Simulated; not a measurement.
# BaGaHSn, HSE06: a self-consistent calculation at fixed positions

Program: an electronic-structure code (development build), plane waves with its own PAW datasets. The cell matches entry 4124016 of the Crystallography Open Database, at 1.034 times its volume per atom.

## Input

Lengths are in Å, energies in eV and positions fractional. Keys for the starting density, mixing and convergence are left out.

```yaml
crystal:
  lattice:
    - [4.609415, 0.0, 0.0]
    - [-2.304708, 3.991871, 0.0]
    - [0.0, 0.0, 5.356587]
  atoms:
    - { symbol: Ba, position: [0.0, 0.0, 0.0] }
    - { symbol: Ga, position: [0.6667, 0.3333, 0.5509] }
    - { symbol: H, position: [0.6667, 0.3333, 0.8737] }
    - { symbol: Sn, position: [0.3333, 0.6667, 0.4424] }
kpoints:
  mp_grid: { grid: [3, 3, 2], shift: [0, 0, 0] }
magnetization:
  spin_polarized: false
scf:
  occupations: { method: fermi_dirac, width: 0.0572 }
hamiltonian:
  pseudopotentials: { kind: paw }
  xc: hse06
basis:
  ecutwfc: 420
```

## Result

The hybrid ran on the mesh above. Its free energy and density were then corrected to a 5×5×4 mesh, by adding the change that a PBE run showed between the two meshes.

- Free energy: -15784.3041 eV per cell, -3946.0760 eV per atom (its zero depends on the PAW datasets)
- Valence electrons: 38
- k-points at the start of the run: 8
- Spin: not polarised

Electrons near each atom are the smooth valence density's integral over a sphere (radii in Å: Ba 1.40, Ga 1.40, H 0.66, Sn 1.40). The spheres may overlap, only waves up to 11 Å⁻¹ are summed, and the values aren't ionic charges.

| Atom | Electrons |
|---|---|
| Ba 1 | 7.34 |
| Ga 2 | 12.05 |
| H 3 | 0.66 |
| Sn 4 | 12.37 |

Long-wave Fourier components of the smooth valence density, as its integral over the cell times exp(-iG·r), in electrons:

| h k l | d, Å | Re | Im |
|---|---|---|---|
| 0 0 1 | 5.357 | -14.2 | 0.11 |
| 1 -1 0 | 3.992 | -5.57 | -0.92 |
| 0 1 0 | 3.992 | -5.56 | -0.92 |
| 1 0 0 | 3.992 | -5.56 | 0.92 |
| 1 -1 1 | 3.201 | 17.7 | 0.09 |
| 1 -1 -1 | 3.201 | 6.31 | 0.48 |
| 0 1 1 | 3.201 | 17.7 | 0.09 |
| 0 1 -1 | 3.201 | 6.29 | 0.48 |
| 1 0 1 | 3.201 | 6.29 | -0.48 |
| 1 0 -1 | 3.201 | 17.7 | -0.09 |
| 0 0 2 | 2.678 | 14.9 | 0.41 |
| 1 -2 0 | 2.305 | 16.2 | 0.00 |
| 2 -1 0 | 2.305 | 16.2 | 0.00 |
| 1 1 0 | 2.305 | 16.2 | 0.00 |

This state isn't known to be the ground state.
